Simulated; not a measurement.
# S4Ba2, PBE: a self-consistent calculation at fixed positions

Program: an electronic-structure code (development build), plane waves with its own PAW datasets. The cell is a known structure type with other elements put in, at an estimated volume. It was generated, and needn't be a real material.

## Input

Lengths are in Å, energies in eV and positions fractional. Keys for the starting density, mixing and convergence are left out.

```yaml
crystal:
  lattice:
    - [1.866795, 3.233383, 0.0]
    - [-1.866795, 3.233383, 0.0]
    - [0.0, 0.0, 20.346725]
  atoms:
    - { symbol: S, position: [0.0, 0.0, 0.1648] }
    - { symbol: S, position: [0.0, 0.0, 0.3352] }
    - { symbol: S, position: [0.0, 0.0, 0.6648] }
    - { symbol: S, position: [0.0, 0.0, 0.8352] }
    - { symbol: Ba, position: [0.6667, 0.6666, 0.25] }
    - { symbol: Ba, position: [0.3333, 0.3334, 0.75] }
kpoints:
  mp_grid: { grid: [6, 6, 1], shift: [0.0, 0.0, 0.5] }
magnetization:
  spin_polarized: false
scf:
  occupations: { method: fermi_dirac }
  lower_state_search: "off"
hamiltonian:
  pseudopotentials: { kind: paw }
  xc: pbe
basis:
  ecutwfc: 420
```

## Result

- Free energy: -15506.6603 eV per cell, -2584.4434 eV per atom (its zero depends on the PAW datasets)
- Energy extrapolated to zero smearing: -15506.4771 eV per cell
- Valence electrons: 44
- k-points at the start of the run: 13
- Spin: not polarised

Electrons near each atom are the smooth valence density's integral over a sphere (radii in Å: S 1.32, Ba 1.40). The spheres may overlap, only waves up to 11 Å⁻¹ are summed, and the values aren't ionic charges.

| Atom | Electrons |
|---|---|
| S 1 | 5.18 |
| S 2 | 5.18 |
| S 3 | 5.18 |
| S 4 | 5.18 |
| Ba 5 | 7.66 |
| Ba 6 | 7.66 |

Long-wave Fourier components of the smooth valence density, as its integral over the cell times exp(-iG·r), in electrons:

| h k l | d, Å | Re | Im |
|---|---|---|---|
| 0 0 2 | 10.173 | -28.5 | 0.00 |
| 0 0 4 | 5.087 | 3.47 | 0.00 |
| 0 0 6 | 3.391 | 4.08 | 0.00 |
| 0 1 0 | 3.233 | 7.91 | 0.00 |
| 1 0 0 | 3.233 | 7.91 | 0.00 |
| 1 1 0 | 3.233 | 7.91 | 0.00 |
| 0 1 1 | 3.193 | 6.72 | 0.00 |
| 0 1 -1 | 3.193 | -6.72 | 0.00 |
| 1 0 1 | 3.193 | 6.73 | 0.00 |
| 1 0 -1 | 3.193 | -6.73 | 0.00 |
| 1 1 1 | 3.193 | -6.73 | 0.00 |
| 1 1 -1 | 3.193 | 6.73 | 0.00 |
| 0 1 2 | 3.082 | -1.85 | 0.00 |
| 0 1 -2 | 3.082 | -1.85 | 0.00 |

This state isn't known to be the ground state.
